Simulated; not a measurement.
# OHBr, PBE: a self-consistent calculation at fixed positions

Program: an electronic-structure code (development build), plane waves with its own PAW datasets. The system is an isolated atom, molecule or cluster in a periodic box.

## Input

Lengths are in Å, energies in eV and positions fractional. Keys for the starting density, mixing and convergence are left out.

```yaml
crystal:
  lattice:
    - [13.185976, 0.0, 0.0]
    - [0.0, 11.141234, 0.0]
    - [0.0, 0.0, 11.615875]
  atoms:
    - { symbol: O, position: [0.447009091, 0.515246605, 0.535054314] }
    - { symbol: H, position: [0.409582947, 0.491226349, 0.464945686] }
    - { symbol: Br, position: [0.590417053, 0.484753395, 0.497816] }
kpoints:
  mp_grid: { grid: [1, 1, 1], shift: [0.0, 0.0, 0.0] }
magnetization:
  spin_polarized: false
scf:
  occupations: { method: gaussian, width: 0.0159 }
  lower_state_search: "off"
hamiltonian:
  pseudopotentials: { kind: paw }
  xc: pbe
basis:
  ecutwfc: 420
```

## Result

- Free energy: -3364.5753 eV per cell, -1121.5251 eV per atom (its zero depends on the PAW datasets)
- Energy extrapolated to zero smearing: -3364.5753 eV per cell
- Valence electrons: 14
- k-points at the start of the run: 1
- Spin: not polarised

Electrons near each atom are the smooth valence density's integral over a sphere (radii in Å: O 0.95, H 0.66, Br 1.40). The spheres may overlap, only waves up to 11 Å⁻¹ are summed, and the values aren't ionic charges.

| Atom | Electrons |
|---|---|
| O 1 | 5.66 |
| H 2 | 1.00 |
| Br 3 | 5.97 |

Long-wave Fourier components of the smooth valence density, as its integral over the cell times exp(-iG·r), in electrons:

| h k l | d, Å | Re | Im |
|---|---|---|---|
| 1 0 0 | 13.186 | -12.1 | 1.17 |
| 0 0 1 | 11.616 | -13.2 | 1.11 |
| 0 1 0 | 11.141 | -13.2 | -0.07 |
| 1 0 1 | 8.716 | 11.8 | -2.10 |
| 1 0 -1 | 8.716 | 11.0 | -0.02 |
| 1 1 0 | 8.510 | 11.9 | -0.99 |
| 1 -1 0 | 8.510 | 11.0 | -0.98 |
| 0 1 1 | 8.041 | 12.4 | -1.03 |
| 0 1 -1 | 8.041 | 12.6 | 1.13 |
| 1 1 1 | 6.865 | -11.5 | 1.95 |
| 1 1 -1 | 6.865 | -11.0 | -0.15 |
| 1 -1 1 | 6.865 | -10.9 | 1.85 |
| 1 -1 -1 | 6.865 | -9.85 | -0.09 |
| 2 0 0 | 6.593 | 7.35 | -1.06 |

This state isn't known to be the ground state.
